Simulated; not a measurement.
# I3CsSn, r2SCAN: a self-consistent calculation at fixed positions

Program: an electronic-structure code (development build), plane waves with its own PAW datasets. The cell is a known structure type with other elements put in, at an estimated volume. It was generated, and needn't be a real material.

## Input

Lengths are in Å, energies in eV and positions fractional. Keys for the starting density, mixing and convergence are left out.

```yaml
crystal:
  lattice:
    - [4.293713, 2.478972, 3.633592]
    - [-4.293713, 2.478972, 3.633592]
    - [0.0, -4.957954, 3.633592]
  atoms:
    - { symbol: I, position: [0.50693, 0.99874, 0.50693] }
    - { symbol: I, position: [0.50693, 0.50693, 0.99874] }
    - { symbol: I, position: [0.99874, 0.50693, 0.50693] }
    - { symbol: Cs, position: [0.01, 0.01, 0.01] }
    - { symbol: Sn, position: [0.53943, 0.53943, 0.53943] }
kpoints:
  mp_grid: { grid: [3, 3, 3], shift: [0.0, 0.0, 0.0] }
magnetization:
  spin_polarized: false
scf:
  occupations: { method: fermi_dirac }
  lower_state_search: "off"
hamiltonian:
  pseudopotentials: { kind: paw }
  xc: r2scan
basis:
  ecutwfc: 500
```

## Result

- Free energy: -34313.8943 eV per cell, -6862.7789 eV per atom (its zero depends on the PAW datasets)
- Energy extrapolated to zero smearing: -34313.8943 eV per cell
- Valence electrons: 74
- k-points at the start of the run: 6
- Spin: not polarised

Electrons near each atom are the smooth valence density's integral over a sphere (radii in Å: I 1.40, Cs 1.40, Sn 1.40). The spheres may overlap, only waves up to 11 Å⁻¹ are summed, and the values aren't ionic charges.

| Atom | Electrons |
|---|---|
| I 1 | 15.13 |
| I 2 | 15.13 |
| I 3 | 15.13 |
| Cs 4 | 6.66 |
| Sn 5 | 12.14 |

Long-wave Fourier components of the smooth valence density, as its integral over the cell times exp(-iG·r), in electrons:

| h k l | d, Å | Re | Im |
|---|---|---|---|
| 0 1 0 | 6.143 | -19.8 | 3.89 |
| 1 0 0 | 6.143 | -19.8 | 3.89 |
| 0 0 1 | 6.143 | -19.8 | 3.89 |
| 1 0 1 | 4.396 | 1.09 | -5.77 |
| 1 1 0 | 4.396 | 1.09 | -5.77 |
| 0 1 1 | 4.396 | 1.09 | -5.77 |
| 0 1 -1 | 4.294 | 2.33 | 0.00 |
| 1 0 -1 | 4.294 | 2.33 | 0.00 |
| 1 -1 0 | 4.294 | 2.33 | 0.00 |
| 1 1 1 | 3.634 | 32.2 | 2.74 |
| 1 -1 1 | 3.519 | 29.4 | 1.08 |
| 1 -1 -1 | 3.519 | 29.4 | -1.08 |
| 1 1 -1 | 3.519 | 29.4 | 1.08 |
| 0 2 0 | 3.072 | 41.3 | -5.89 |

This state isn't known to be the ground state.
